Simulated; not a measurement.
# As4Te6, HSE06: a self-consistent calculation at fixed positions

Program: an electronic-structure code (development build), plane waves with its own PAW datasets. The cell is strained, with displaced atoms. It was generated, and needn't be a real material.

## Input

Lengths are in Å, energies in eV and positions fractional. Keys for the starting density, mixing and convergence are left out.

```yaml
crystal:
  lattice:
    - [-0.035043, 4.11798, -0.016452]
    - [7.212349, -2.121557, -0.121217]
    - [1.053058, 0.032744, -9.753769]
  atoms:
    - { symbol: As, position: [0.653689, 0.270796, 0.54774] }
    - { symbol: As, position: [0.436387, 0.738525, 0.423485] }
    - { symbol: As, position: [0.192524, 0.380615, 0.821034] }
    - { symbol: As, position: [0.821691, 0.607738, 0.126728] }
    - { symbol: Te, position: [0.965652, 0.073616, 0.71123] }
    - { symbol: Te, position: [0.980279, 0.890538, 0.283745] }
    - { symbol: Te, position: [0.825352, 0.553476, 0.655381] }
    - { symbol: Te, position: [0.20547, 0.438319, 0.356942] }
    - { symbol: Te, position: [0.285482, 0.747582, 0.963084] }
    - { symbol: Te, position: [0.601256, 0.204783, 0.043779] }
kpoints:
  mp_grid: { grid: [3, 2, 1], shift: [0, 0, 0] }
magnetization:
  spin_polarized: false
scf:
  occupations: { method: fermi_dirac }
hamiltonian:
  pseudopotentials: { kind: paw }
  xc: hse06
basis:
  ecutwfc: 420
```

## Result

The hybrid ran on the mesh above. Its free energy and density were then corrected to a 5×3×2 mesh, by adding the change that a PBE run showed between the two meshes.

- Free energy: -61332.4306 eV per cell, -6133.2431 eV per atom (its zero depends on the PAW datasets)
- Valence electrons: 156
- k-points at the start of the run: 4
- Spin: not polarised

Electrons near each atom are the smooth valence density's integral over a sphere (radii in Å: As 1.40, Te 1.40). The spheres may overlap, only waves up to 11 Å⁻¹ are summed, and the values aren't ionic charges.

| Atom | Electrons |
|---|---|
| As 1 | 14.02 |
| As 2 | 14.20 |
| As 3 | 13.80 |
| As 4 | 13.95 |
| Te 5 | 14.11 |
| Te 6 | 14.13 |
| Te 7 | 14.19 |
| Te 8 | 14.21 |
| Te 9 | 14.13 |
| Te 10 | 13.94 |

Long-wave Fourier components of the smooth valence density, as its integral over the cell times exp(-iG·r), in electrons:

| h k l | d, Å | Re | Im |
|---|---|---|---|
| 0 0 1 | 9.733 | -5.52 | 0.22 |
| 0 1 0 | 7.138 | -22.6 | 1.81 |
| 0 1 1 | 6.135 | 28.6 | 1.98 |
| 0 1 -1 | 5.440 | -19.1 | 5.20 |
| 0 0 2 | 4.867 | 1.38 | -0.69 |
| 0 1 2 | 4.278 | -16.1 | -0.43 |
| 1 -1 0 | 3.975 | -7.35 | -0.49 |
| 1 0 0 | 3.937 | 10.9 | 3.23 |
| 0 1 -2 | 3.805 | 6.71 | 0.91 |
| 1 -1 -1 | 3.715 | -0.64 | -8.57 |
| 1 0 1 | 3.705 | -1.09 | 0.11 |
| 1 -1 1 | 3.646 | -15.2 | -12.1 |
| 1 0 -1 | 3.597 | 1.10 | -12.4 |
| 0 2 0 | 3.569 | -13.6 | -1.86 |

This state isn't known to be the ground state.
